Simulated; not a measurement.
# Rb3Au3Sb2, r2SCAN: a self-consistent calculation at fixed positions

Program: an electronic-structure code (development build), plane waves with its own PAW datasets. The cell is strained, with displaced atoms. It was generated, and needn't be a real material.

## Input

Lengths are in Å, energies in eV and positions fractional. Keys for the starting density, mixing and convergence are left out.

```yaml
crystal:
  lattice:
    - [3.176449, 5.450033, -0.052802]
    - [-3.379941, 5.567519, -0.073845]
    - [-3.288498, 1.812948, 7.073259]
  atoms:
    - { symbol: Rb, position: [0.484299, 0.00054, 0.505349] }
    - { symbol: Rb, position: [0.104889, 0.839608, 0.251078] }
    - { symbol: Rb, position: [0.933591, 0.150228, 0.777572] }
    - { symbol: Au, position: [0.500068, 0.466193, 0.03675] }
    - { symbol: Au, position: [0.005399, 0.481022, 0.993666] }
    - { symbol: Au, position: [0.538088, 0.998423, 0.012435] }
    - { symbol: Sb, position: [0.219402, 0.50815, 0.746504] }
    - { symbol: Sb, position: [0.797944, 0.455158, 0.260973] }
kpoints:
  mp_grid: { grid: [4, 4, 3], shift: [0.0, 0.0, 0.0] }
magnetization:
  spin_polarized: false
scf:
  occupations: { method: fermi_dirac, width: 0.0462 }
  lower_state_search: "off"
hamiltonian:
  pseudopotentials: { kind: paw }
  xc: r2scan
basis:
  ecutwfc: 500
```

## Result

- Free energy: -62326.4063 eV per cell, -7790.8008 eV per atom (its zero depends on the PAW datasets)
- Energy extrapolated to zero smearing: -62326.4063 eV per cell
- Valence electrons: 114
- k-points at the start of the run: 26
- Spin: not polarised

Electrons near each atom are the smooth valence density's integral over a sphere (radii in Å: Rb 1.40, Au 1.40, Sb 1.40). The spheres may overlap, only waves up to 11 Å⁻¹ are summed, and the values aren't ionic charges.

| Atom | Electrons |
|---|---|
| Rb 1 | 7.45 |
| Rb 2 | 7.49 |
| Rb 3 | 7.49 |
| Au 4 | 17.92 |
| Au 5 | 18.07 |
| Au 6 | 17.82 |
| Sb 7 | 13.35 |
| Sb 8 | 13.32 |

Long-wave Fourier components of the smooth valence density, as its integral over the cell times exp(-iG·r), in electrons:

| h k l | d, Å | Re | Im |
|---|---|---|---|
| 0 0 1 | 7.103 | 44.1 | -4.46 |
| 0 1 1 | 5.504 | -14.1 | -4.11 |
| 1 1 0 | 5.360 | -12.6 | 3.87 |
| 1 0 0 | 5.356 | -4.88 | 0.92 |
| 0 1 0 | 5.078 | -25.7 | -7.67 |
| 1 0 -1 | 4.931 | -25.2 | -0.88 |
| 1 1 1 | 4.846 | -26.1 | 0.86 |
| 1 1 -1 | 3.873 | 7.60 | 10.0 |
| 0 1 2 | 3.867 | 8.70 | 0.38 |
| 1 0 1 | 3.829 | 8.04 | 7.48 |
| 0 0 2 | 3.552 | 13.5 | -4.60 |
| 0 1 -1 | 3.446 | -19.9 | -5.96 |
| 1 0 -2 | 3.389 | -26.4 | -7.35 |
| 1 1 2 | 3.333 | -20.8 | 1.44 |

This state isn't known to be the ground state.
